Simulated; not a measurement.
# Se6, LDA with spin-orbit coupling: a self-consistent calculation at fixed positions

Program: an electronic-structure code (development build), plane waves with its own PAW datasets. The cell is a known structure type with other elements put in, then strained and with its atoms displaced. It was generated, and needn't be a real material.

## Input

Lengths are in Å, energies in eV and positions fractional. Keys for the starting density, mixing and convergence are left out.

```yaml
crystal:
  lattice:
    - [5.788153, 3.319854, 1.50232]
    - [-5.795125, 3.320856, 1.526762]
    - [-0.002619, -6.64347, 1.520656]
  atoms:
    - { symbol: Se, position: [0.54657, 0.369509, 0.248535] }
    - { symbol: Se, position: [0.236095, 0.604555, 0.335968] }
    - { symbol: Se, position: [0.363238, 0.244182, 0.592344] }
    - { symbol: Se, position: [0.3805, 0.619579, 0.722418] }
    - { symbol: Se, position: [0.798865, 0.46609, 0.713086] }
    - { symbol: Se, position: [0.642479, 0.742899, 0.381569] }
kpoints:
  mp_grid: { grid: [4, 4, 4], shift: [0.5, 0.5, 0.0] }
magnetization:
  noncollinear: true
  spin_orbit: true
scf:
  occupations: { method: cold, width: 0.0199 }
hamiltonian:
  pseudopotentials: { kind: paw_fr }
  xc: lda
basis:
  ecutwfc: 420
```

## Result

- Free energy: -32298.1029 eV per cell, -5383.0172 eV per atom (its zero depends on the PAW datasets)
- Energy extrapolated to zero smearing: -32298.1029 eV per cell
- Valence electrons: 96
- k-points at the start of the run: 32
- Spin: spinor wavefunctions, with every site's spin moment under 0.01 μB

Electrons near each atom are the smooth valence density's integral over a sphere (radii in Å: Se 1.40). The spheres may overlap, only waves up to 11 Å⁻¹ are summed, and the values aren't ionic charges.

| Atom | Electrons |
|---|---|
| Se 1 | 15.44 |
| Se 2 | 15.01 |
| Se 3 | 15.18 |
| Se 4 | 15.05 |
| Se 5 | 15.09 |
| Se 6 | 15.49 |

Long-wave Fourier components of the smooth valence density, as its integral over the cell times exp(-iG·r), in electrons:

| h k l | d, Å | Re | Im |
|---|---|---|---|
| 1 -1 0 | 5.792 | 12.4 | -1.72 |
| 0 1 -1 | 5.763 | 2.93 | -0.41 |
| 1 0 -1 | 5.762 | 12.6 | -0.63 |
| 0 1 0 | 4.147 | -40.6 | 4.36 |
| 0 0 1 | 4.141 | -31.5 | -0.36 |
| 1 0 0 | 4.136 | -32.7 | -5.20 |
| 1 -1 -1 | 3.374 | -12.7 | 2.37 |
| 1 -1 1 | 3.362 | -4.28 | -7.51 |
| 1 1 -1 | 3.357 | -7.04 | 1.40 |
| 1 -2 1 | 3.338 | -21.7 | 1.92 |
| 2 -1 -1 | 3.338 | -27.7 | -13.2 |
| 1 1 -2 | 3.321 | -27.5 | 0.69 |
| 1 -2 0 | 2.918 | 41.4 | 6.41 |
| 0 2 -1 | 2.909 | 5.18 | -2.28 |

This state isn't known to be the ground state.
